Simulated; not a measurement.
# TiSn3, a composed functional +U: a self-consistent calculation at fixed positions

Program: an electronic-structure code (development build), plane waves with its own PAW datasets. The cell is a known structure type with other elements put in, then strained and with its atoms displaced. It was generated, and needn't be a real material.

## Input

Lengths are in Å, energies in eV and positions fractional. Keys for the starting density, mixing and convergence are left out.

```yaml
crystal:
  lattice:
    - [4.282449, -0.077326, 0.087328]
    - [-0.077326, 4.358831, -0.013026]
    - [0.087328, -0.013026, 4.344224]
  atoms:
    - { symbol: Ti, position: [0.988657, 0.971968, 0.021583] }
    - { symbol: Sn, position: [0.025402, 0.48303, 0.51907] }
    - { symbol: Sn, position: [0.507802, 0.981813, 0.484284] }
    - { symbol: Sn, position: [0.498342, 0.530979, 0.056471] }
kpoints:
  mp_grid: { grid: [4, 4, 4], shift: [0.0, 0.5, 0.5] }
magnetization:
  spin_polarized: false
scf:
  occupations: { method: fermi_dirac }
  lower_state_search: "off"
hamiltonian:
  pseudopotentials: { kind: paw }
  xc: { exchange: r2scan, correlation: pbesol }
  hubbard:
    projectors: all-electron-ortho-atomic
    sites: [{ species: Ti, l: d, u: 7.49, j: 0.91 }]
basis:
  ecutwfc: 500
```

## Result

- Free energy: -20643.2380 eV per cell, -5160.8095 eV per atom (its zero depends on the PAW datasets)
- Energy extrapolated to zero smearing: -20643.1873 eV per cell
- Valence electrons: 54
- k-points at the start of the run: 32
- Spin: not polarised

Electrons near each atom are the smooth valence density's integral over a sphere (radii in Å: Ti 1.40, Sn 1.40). The spheres may overlap, only waves up to 11 Å⁻¹ are summed, and the values aren't ionic charges.

| Atom | Electrons |
|---|---|
| Ti 1 | 10.78 |
| Sn 2 | 12.47 |
| Sn 3 | 12.50 |
| Sn 4 | 12.51 |

Eigenvalues of the Hubbard occupation matrices (for one spin):

- Ti 1 3d: 0.06 0.07 0.09 0.58 0.65

Long-wave Fourier components of the smooth valence density, as its integral over the cell times exp(-iG·r), in electrons:

| h k l | d, Å | Re | Im |
|---|---|---|---|
| 0 1 0 | 4.357 | -1.29 | 3.75 |
| 0 0 1 | 4.341 | -1.96 | -4.66 |
| 1 0 0 | 4.278 | -1.48 | -0.58 |
| 1 0 1 | 3.111 | -0.15 | 5.13 |
| 1 -1 0 | 3.108 | -0.77 | 4.52 |
| 0 1 -1 | 3.083 | -1.44 | 2.72 |
| 0 1 1 | 3.068 | 0.49 | 2.80 |
| 1 1 0 | 2.999 | -1.25 | 0.26 |
| 1 0 -1 | 2.987 | -0.64 | -2.26 |
| 1 -1 1 | 2.567 | 26.8 | -5.71 |
| 1 1 1 | 2.497 | 25.6 | -2.83 |
| 1 -1 -1 | 2.489 | 25.3 | 1.07 |
| 1 1 -1 | 2.439 | 25.5 | 3.67 |
| 0 2 0 | 2.178 | 21.7 | 2.19 |

A later search on this cell and these settings reached a lower state, so the state above isn't the ground state.
